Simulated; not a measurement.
# Tm4Sb4, a composed functional: a self-consistent calculation at fixed positions

Program: an electronic-structure code (development build), plane waves with its own PAW datasets. The cell is a crystal's, with a point defect. It was generated, and needn't be a real material.

## Input

Lengths are in Å, energies in eV and positions fractional. Keys for the starting density, mixing and convergence are left out.

```yaml
crystal:
  lattice:
    - [-3.112911, 5.870185, 2.82707]
    - [3.13099, -3.030831, 5.863697]
    - [3.00992, 2.88883, -0.010466]
  atoms:
    - { symbol: Tm, position: [0.004412, 0.008608, 0.032217] }
    - { symbol: Tm, position: [0.007426, 0.519241, 0.475886] }
    - { symbol: Tm, position: [0.483536, 0.746639, 0.758967] }
    - { symbol: Sb, position: [0.488818, 0.247578, 0.27477] }
    - { symbol: Sb, position: [0.248861, 0.371594, 0.847245] }
    - { symbol: Sb, position: [0.249861, 0.877207, 0.379353] }
    - { symbol: Tm, position: [0.741157, 0.113837, 0.635672] }
    - { symbol: Sb, position: [0.745435, 0.609712, 0.114643] }
kpoints:
  mp_grid: { grid: [3, 3, 5], shift: [0.5, 0.5, 0.0] }
magnetization:
  spin_polarized: false
scf:
  occupations: { method: fermi_dirac }
  lower_state_search: "off"
hamiltonian:
  pseudopotentials: { kind: paw }
  xc: { exchange: { rpbe: 0.2, pbe: 0.8 }, correlation: pbe }
basis:
  ecutwfc: 420
```

## Result

- Free energy: -77600.9297 eV per cell, -9700.1162 eV per atom (its zero depends on the PAW datasets)
- Energy extrapolated to zero smearing: -77600.2607 eV per cell
- Valence electrons: 152
- k-points at the start of the run: 23
- Spin: not polarised

Electrons near each atom are the smooth valence density's integral over a sphere (radii in Å: Tm 1.40, Sb 1.40). The spheres may overlap, only waves up to 11 Å⁻¹ are summed, and the values aren't ionic charges.

| Atom | Electrons |
|---|---|
| Tm 1 | 21.05 |
| Tm 2 | 21.03 |
| Tm 3 | 21.03 |
| Sb 4 | 13.17 |
| Sb 5 | 13.32 |
| Sb 6 | 13.42 |
| Tm 7 | 21.06 |
| Sb 8 | 13.33 |

Long-wave Fourier components of the smooth valence density, as its integral over the cell times exp(-iG·r), in electrons:

| h k l | d, Å | Re | Im |
|---|---|---|---|
| 0 1 0 | 7.125 | 5.77 | 3.61 |
| 1 0 0 | 6.819 | 6.42 | 2.92 |
| 1 -1 0 | 5.577 | -6.39 | 11.2 |
| 1 1 0 | 4.461 | 5.71 | -0.36 |
| 0 0 1 | 4.027 | -6.19 | 8.87 |
| 1 0 1 | 3.947 | -3.09 | -15.8 |
| 0 1 1 | 3.626 | 6.59 | 5.26 |
| 0 2 0 | 3.563 | 10.7 | -13.9 |
| 1 -1 1 | 3.533 | 3.61 | -5.70 |
| 1 -2 0 | 3.488 | 13.8 | 9.26 |
| 2 0 0 | 3.409 | 13.6 | -0.37 |
| 0 1 -1 | 3.397 | 13.3 | -0.32 |
| 2 -1 0 | 3.378 | -2.35 | -13.3 |
| 1 1 1 | 3.378 | 13.6 | -8.97 |

This state isn't known to be the ground state.
